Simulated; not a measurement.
# Sr4Cu2O4Cl4, PBE +U: a self-consistent calculation at fixed positions

Program: an electronic-structure code (development build), plane waves with its own PAW datasets. The cell matches entry 2002194 of the Crystallography Open Database, at 1.040 times its volume per atom.

## Input

Lengths are in Å, energies in eV and positions fractional. Keys for the starting density, mixing and convergence are left out.

```yaml
crystal:
  lattice:
    - [0.0, 4.02667697, 0.0]
    - [2.01333849, -2.01333849, 7.91052088]
    - [-4.02667697, 0.0, 15.82104175]
  atoms:
    - { symbol: Sr, position: [0.1961, 0.3922, 0.1961] }
    - { symbol: Sr, position: [0.6961, 0.3922, 0.6961] }
    - { symbol: Sr, position: [0.3039, 0.6078, 0.3039] }
    - { symbol: Sr, position: [0.8039, 0.6078, 0.8039] }
    - { symbol: Cu, position: [0.0, 0.0, 0.0], spin: 0.7 }
    - { symbol: Cu, position: [0.5, 0.0, 0.5], spin: -0.7 }
    - { symbol: O, position: [0.0, 0.0, 0.5] }
    - { symbol: O, position: [0.5, 0.0, 0.0] }
    - { symbol: O, position: [0.25, 0.5, 0.75] }
    - { symbol: O, position: [0.75, 0.5, 0.25] }
    - { symbol: Cl, position: [0.0916, 0.1832, 0.0916] }
    - { symbol: Cl, position: [0.5916, 0.1832, 0.5916] }
    - { symbol: Cl, position: [0.4084, 0.8168, 0.4084] }
    - { symbol: Cl, position: [0.9084, 0.8168, 0.9084] }
  symmetry: { detect: false, time_reversal: true }
kpoints:
  mp_grid: { grid: [5, 5, 3], shift: [0.0, 0.0, 0.0] }
magnetization:
  spin_polarized: true
scf:
  occupations: { method: methfessel_paxton, width: 0.0561 }
hamiltonian:
  pseudopotentials: { kind: paw }
  xc: pbe
  hubbard:
    projectors: all-electron-ortho-atomic
    sites: [{ species: Cu, l: d, u: 6.98, j: 0.84 }]
total_charge: 2
basis:
  ecutwfc: 420
```

## Result

- Free energy: -34044.5039 eV per cell, -2431.7503 eV per atom (its zero depends on the PAW datasets)
- Energy extrapolated to zero smearing: -34044.5043 eV per cell
- Valence electrons: 128
- k-points at the start of the run: 38
- Spin: collinear
- Total spin moment of the cell: about 0.6 μB

Electrons near each atom are the smooth valence density's integral over a sphere (radii in Å: Sr 1.40, Cu 1.40, O 0.95, Cl 1.28). The spheres may overlap, only waves up to 11 Å⁻¹ are summed, and the values aren't ionic charges. The spin moments are the program's own, from other spheres that don't overlap.

| Atom | Electrons | Spin moment, μB |
|---|---|---|
| Sr 1 | 7.98 | 0.00 |
| Sr 2 | 7.98 | 0.00 |
| Sr 3 | 7.98 | 0.00 |
| Sr 4 | 7.98 | 0.00 |
| Cu 5 | 18.64 | 0.38 |
| Cu 6 | 18.63 | -0.42 |
| O 7 | 5.56 | 0.10 |
| O 8 | 5.55 | 0.11 |
| O 9 | 5.56 | 0.11 |
| O 10 | 5.56 | 0.11 |
| Cl 11 | 6.14 | 0.06 |
| Cl 12 | 6.14 | 0.04 |
| Cl 13 | 6.14 | 0.04 |
| Cl 14 | 6.14 | 0.06 |

Long-wave Fourier components of the smooth valence density, as its integral over the cell times exp(-iG·r), in electrons:

| h k l | d, Å | Re | Im |
|---|---|---|---|
| 0 1 2 | 7.910 | 49.6 | 0.00 |
| 0 2 4 | 3.955 | 28.2 | 0.00 |
| 0 1 0 | 3.902 | 20.6 | 0.00 |
| 0 0 2 | 3.902 | 20.6 | 0.00 |
| 1 -1 -1 | 3.902 | 20.6 | 0.00 |
| 1 0 1 | 3.902 | 20.6 | 0.00 |
| 0 2 2 | 3.200 | 23.8 | 0.00 |
| 1 -2 -3 | 3.200 | 23.8 | 0.00 |
| 0 1 4 | 3.200 | 23.8 | 0.00 |
| 1 1 3 | 3.200 | 23.8 | 0.00 |
| 1 -1 1 | 2.847 | 41.2 | 0.00 |
| 1 0 -1 | 2.847 | 41.2 | 0.00 |
| 1 -2 -1 | 2.679 | 6.67 | 0.00 |
| 1 0 3 | 2.679 | 6.67 | 0.00 |

This state isn't known to be the ground state.
